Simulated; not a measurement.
# HSiGaCa, r2SCAN: a self-consistent calculation at fixed positions

Program: an electronic-structure code (development build), plane waves with its own PAW datasets. The cell is strained, with displaced atoms. It was generated, and needn't be a real material.

## Input

Lengths are in Å, energies in eV and positions fractional. Keys for the starting density, mixing and convergence are left out.

```yaml
crystal:
  lattice:
    - [4.019312, 0.009437, -0.053228]
    - [-2.001483, 3.461962, 0.009584]
    - [-0.061967, -0.022893, 4.698841]
  atoms:
    - { symbol: H, position: [0.651134, 0.299779, 0.925696] }
    - { symbol: Si, position: [0.362767, 0.67764, 0.428374] }
    - { symbol: Ga, position: [0.692247, 0.355641, 0.558762] }
    - { symbol: Ca, position: [0.967724, 0.979743, 0.001538] }
kpoints:
  mp_grid: { grid: [5, 5, 4], shift: [0.0, 0.5, 0.5] }
magnetization:
  spin_polarized: false
scf:
  occupations: { method: fermi_dirac }
  lower_state_search: "off"
hamiltonian:
  pseudopotentials: { kind: paw }
  xc: r2scan
basis:
  ecutwfc: 500
```

## Result

- Free energy: -6268.6690 eV per cell, -1567.1673 eV per atom (its zero depends on the PAW datasets)
- Energy extrapolated to zero smearing: -6268.6687 eV per cell
- Valence electrons: 28
- k-points at the start of the run: 50
- Spin: not polarised

Electrons near each atom are the smooth valence density's integral over a sphere (radii in Å: H 0.66, Si 1.40, Ga 1.40, Ca 1.40). The spheres may overlap, only waves up to 11 Å⁻¹ are summed, and the values aren't ionic charges.

| Atom | Electrons |
|---|---|
| H 1 | 0.69 |
| Si 2 | 3.48 |
| Ga 3 | 12.41 |
| Ca 4 | 8.45 |

Long-wave Fourier components of the smooth valence density, as its integral over the cell times exp(-iG·r), in electrons:

| h k l | d, Å | Re | Im |
|---|---|---|---|
| 0 0 1 | 4.697 | -4.17 | 3.19 |
| 1 0 0 | 3.483 | 1.09 | 9.84 |
| 1 -1 0 | 3.470 | 0.00 | -7.02 |
| 0 1 0 | 3.466 | -0.83 | -6.20 |
| 1 0 -1 | 2.836 | 11.9 | -4.42 |
| 1 -1 -1 | 2.815 | 6.11 | 7.89 |
| 0 1 -1 | 2.802 | 7.25 | 7.73 |
| 0 1 1 | 2.776 | 13.4 | 3.90 |
| 1 -1 1 | 2.767 | 12.6 | 4.46 |
| 1 0 1 | 2.762 | 4.62 | -6.55 |
| 0 0 2 | 2.349 | 10.8 | -4.65 |
| 2 -1 0 | 2.009 | 10.7 | -0.27 |
| 1 1 0 | 2.007 | 10.5 | -0.75 |
| 1 -2 0 | 1.999 | 10.8 | 0.48 |

This state isn't known to be the ground state.
